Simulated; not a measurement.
# O8Pr4Cu2, r2SCAN: a self-consistent calculation at fixed positions

Program: an electronic-structure code (development build), plane waves with its own PAW datasets. The cell matches entry 1522181 of the Crystallography Open Database, at 0.967 times its volume per atom.

## Input

Lengths are in Å, energies in eV and positions fractional. Keys for the starting density, mixing and convergence are left out.

```yaml
crystal:
  lattice:
    - [2.59587104, 6.30326934, 0.0]
    - [2.59587104, -6.30326934, 0.0]
    - [0.0, 0.0, -5.25997641]
  atoms:
    - { symbol: O, position: [0.329, 0.671, 0.5] }
    - { symbol: O, position: [0.171, 0.829, 0.0] }
    - { symbol: O, position: [0.671, 0.329, 0.5] }
    - { symbol: O, position: [0.829, 0.171, 0.0] }
    - { symbol: Pr, position: [0.134, 0.866, 0.516] }
    - { symbol: Pr, position: [0.366, 0.634, 0.016] }
    - { symbol: Pr, position: [0.866, 0.134, 0.484] }
    - { symbol: Pr, position: [0.634, 0.366, 0.984] }
    - { symbol: Cu, position: [0.5, 0.5, 0.5] }
    - { symbol: Cu, position: [0.0, 0.0, 0.0] }
    - { symbol: O, position: [0.668, 0.832, 0.75] }
    - { symbol: O, position: [0.832, 0.668, 0.25] }
    - { symbol: O, position: [0.332, 0.168, 0.25] }
    - { symbol: O, position: [0.168, 0.332, 0.75] }
kpoints:
  mp_grid: { grid: [4, 4, 4], shift: [0.5, 0.5, 0.5] }
magnetization:
  spin_polarized: false
scf:
  occupations: { method: fermi_dirac, width: 0.1192 }
  lower_state_search: standard
hamiltonian:
  pseudopotentials: { kind: paw }
  xc: r2scan
basis:
  ecutwfc: 500
```

## Result

- Free energy: -45607.2957 eV per cell, -3257.6640 eV per atom (its zero depends on the PAW datasets)
- Energy extrapolated to zero smearing: -45606.6332 eV per cell
- Valence electrons: 138
- k-points at the start of the run: 12
- Spin: not polarised

Electrons near each atom are the smooth valence density's integral over a sphere (radii in Å: O 0.95, Pr 1.40, Cu 1.40). The spheres may overlap, only waves up to 11 Å⁻¹ are summed, and the values aren't ionic charges.

| Atom | Electrons |
|---|---|
| O 1 | 5.66 |
| O 2 | 5.66 |
| O 3 | 5.66 |
| O 4 | 5.66 |
| Pr 5 | 10.83 |
| Pr 6 | 10.83 |
| Pr 7 | 10.83 |
| Pr 8 | 10.83 |
| Cu 9 | 18.90 |
| Cu 10 | 18.90 |
| O 11 | 5.90 |
| O 12 | 5.90 |
| O 13 | 5.90 |
| O 14 | 5.90 |

Long-wave Fourier components of the smooth valence density, as the integral over the cell of the density times exp(-iG·r), in electrons:

| h k l | d, Å | Re | Im |
|---|---|---|---|
| 1 -1 0 | 6.303 | 29.8 | 0.00 |
| 1 -1 1 | 4.038 | -14.6 | 0.00 |
| 1 -1 -1 | 4.038 | 14.6 | 0.00 |
| 0 1 1 | 3.546 | 22.3 | 0.00 |
| 0 1 -1 | 3.546 | 22.3 | 0.00 |
| 1 0 1 | 3.546 | 22.3 | 0.00 |
| 1 0 -1 | 3.546 | 22.3 | 0.00 |
| 2 -2 0 | 3.152 | -9.77 | 0.00 |
| 1 -2 1 | 2.775 | 27.1 | 0.00 |
| 1 -2 -1 | 2.775 | 27.1 | 0.00 |
| 2 -1 1 | 2.775 | 27.1 | 0.00 |
| 2 -1 -1 | 2.775 | 27.1 | 0.00 |
| 2 -2 1 | 2.704 | -15.4 | 0.00 |
| 2 -2 -1 | 2.704 | 15.4 | 0.00 |

This state isn't known to be the ground state. Spin polarisation was switched off, and a magnetic state may lie much lower.
